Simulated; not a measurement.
# Cm4As4, a composed functional: a self-consistent calculation at fixed positions

Program: an electronic-structure code (development build), plane waves with its own PAW datasets. The cell is strained, with displaced atoms. It was generated, and needn't be a real material.

## Input

Lengths are in Å, energies in eV and positions fractional. Keys for the starting density, mixing and convergence are left out.

```yaml
crystal:
  lattice:
    - [-3.053575, 2.800601, 5.944727]
    - [3.101173, -2.980899, 6.058675]
    - [3.0284, 2.841776, -0.033175]
  atoms:
    - { symbol: Cm, position: [0.280711, 0.246217, 0.909741] }
    - { symbol: Cm, position: [0.254353, 0.763247, 0.498482] }
    - { symbol: Cm, position: [0.761292, 0.222082, 0.504921] }
    - { symbol: Cm, position: [0.784278, 0.754424, 0.985978] }
    - { symbol: As, position: [0.013118, 0.025343, 0.959674] }
    - { symbol: As, position: [0.031863, 0.498436, 0.54083] }
    - { symbol: As, position: [0.518027, 0.007953, 0.475707] }
    - { symbol: As, position: [0.50521, 0.507298, 0.978661] }
kpoints:
  mp_grid: { grid: [3, 3, 4], shift: [0.0, 0.5, 0.5] }
magnetization:
  spin_polarized: false
scf:
  occupations: { method: fermi_dirac }
  lower_state_search: standard
hamiltonian:
  pseudopotentials: { kind: paw }
  xc: { exchange: r2scan, correlation: pbesol }
basis:
  ecutwfc: 500
```

## Result

- Free energy: -84336.5295 eV per cell, -10542.0662 eV per atom (its zero depends on the PAW datasets)
- Energy extrapolated to zero smearing: -84336.3174 eV per cell
- Valence electrons: 132
- k-points at the start of the run: 18
- Spin: not polarised

Electrons near each atom are the smooth valence density's integral over a sphere (radii in Å: Cm 1.40, As 1.40). The spheres may overlap, only waves up to 11 Å⁻¹ are summed, and the values aren't ionic charges.

| Atom | Electrons |
|---|---|
| Cm 1 | 15.51 |
| Cm 2 | 15.39 |
| Cm 3 | 15.47 |
| Cm 4 | 15.38 |
| As 5 | 14.39 |
| As 6 | 14.34 |
| As 7 | 14.36 |
| As 8 | 14.19 |

Long-wave Fourier components of the smooth valence density, as its integral over the cell times exp(-iG·r), in electrons:

| h k l | d, Å | Re | Im |
|---|---|---|---|
| 0 1 0 | 6.987 | 4.64 | -2.24 |
| 1 0 0 | 6.807 | 0.78 | -1.99 |
| 1 1 0 | 5.999 | 0.47 | 6.51 |
| 1 -1 0 | 4.213 | 0.14 | 1.75 |
| 0 0 1 | 4.144 | -1.98 | 14.1 |
| 1 2 0 | 3.652 | 3.26 | -2.15 |
| 1 0 -1 | 3.640 | -5.33 | -2.92 |
| 0 1 1 | 3.633 | 2.90 | -2.06 |
| 2 1 0 | 3.575 | -3.00 | -0.60 |
| 0 1 -1 | 3.500 | -8.67 | 4.05 |
| 0 2 0 | 3.493 | 0.56 | -7.30 |
| 1 0 1 | 3.448 | 5.53 | 6.87 |
| 1 1 -1 | 3.437 | 2.10 | 0.37 |
| 2 0 0 | 3.404 | 1.36 | 1.44 |

This state isn't known to be the ground state.
